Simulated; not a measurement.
# Mg2S2O8, PBE: a self-consistent calculation at fixed positions

Program: an electronic-structure code (development build), plane waves with its own PAW datasets. The cell matches entry 2300128 of the Crystallography Open Database, at 1.008 times its volume per atom.

## Input

Lengths are in Å, energies in eV and positions fractional. Keys for the starting density, mixing and convergence are left out.

```yaml
crystal:
  lattice:
    - [2.594606, 3.948847, 0.0]
    - [2.594606, -3.948847, 0.0]
    - [0.0, 0.0, -6.513359]
  atoms:
    - { symbol: Mg, position: [0.0, 0.0, 0.0] }
    - { symbol: Mg, position: [0.0, 0.0, 0.5] }
    - { symbol: S, position: [0.35078, 0.64922, 0.75] }
    - { symbol: S, position: [0.64922, 0.35078, 0.25] }
    - { symbol: O, position: [0.24939, 0.75061, 0.93643] }
    - { symbol: O, position: [0.75061, 0.24939, 0.43643] }
    - { symbol: O, position: [0.75061, 0.24939, 0.06357] }
    - { symbol: O, position: [0.24939, 0.75061, 0.56357] }
    - { symbol: O, position: [0.69505, 0.77137, 0.75] }
    - { symbol: O, position: [0.30495, 0.22863, 0.25] }
    - { symbol: O, position: [0.77137, 0.69505, 0.25] }
    - { symbol: O, position: [0.22863, 0.30495, 0.75] }
kpoints:
  mp_grid: { grid: [4, 4, 3], shift: [0.5, 0.5, 0.5] }
magnetization:
  spin_polarized: false
scf:
  occupations: { method: fermi_dirac }
  lower_state_search: "off"
hamiltonian:
  pseudopotentials: { kind: paw }
  xc: pbe
basis:
  ecutwfc: 420
```

## Result

- Free energy: -10194.3993 eV per cell, -849.5333 eV per atom (its zero depends on the PAW datasets)
- Energy extrapolated to zero smearing: -10194.3993 eV per cell
- Valence electrons: 80
- k-points at the start of the run: 12
- Spin: not polarised

Electrons near each atom are the smooth valence density's integral over a sphere (radii in Å: Mg 1.40, S 1.32, O 0.95). The spheres may overlap, only waves up to 11 Å⁻¹ are summed, and the values aren't ionic charges.

| Atom | Electrons |
|---|---|
| Mg 1 | 9.42 |
| Mg 2 | 9.42 |
| S 3 | 10.25 |
| S 4 | 10.25 |
| O 5 | 6.01 |
| O 6 | 6.01 |
| O 7 | 6.01 |
| O 8 | 6.01 |
| O 9 | 5.98 |
| O 10 | 5.98 |
| O 11 | 5.98 |
| O 12 | 5.98 |

Long-wave Fourier components of the smooth valence density, as its integral over the cell times exp(-iG·r), in electrons:

| h k l | d, Å | Re | Im |
|---|---|---|---|
| 0 1 0 | 4.337 | 9.78 | 0.00 |
| 1 0 0 | 4.337 | 9.78 | 0.00 |
| 1 -1 0 | 3.949 | 11.2 | 0.00 |
| 0 1 1 | 3.610 | -12.9 | 0.00 |
| 0 1 -1 | 3.610 | 12.9 | 0.00 |
| 1 0 1 | 3.610 | 12.9 | 0.00 |
| 1 0 -1 | 3.610 | -12.9 | 0.00 |
| 1 -1 1 | 3.377 | -13.8 | 0.00 |
| 1 -1 -1 | 3.377 | 13.8 | 0.00 |
| 0 0 2 | 3.257 | 3.80 | 0.00 |
| 0 1 2 | 2.604 | 17.0 | 0.00 |
| 0 1 -2 | 2.604 | 17.0 | 0.00 |
| 1 0 2 | 2.604 | 17.0 | 0.00 |
| 1 0 -2 | 2.604 | 17.0 | 0.00 |

This state isn't known to be the ground state.
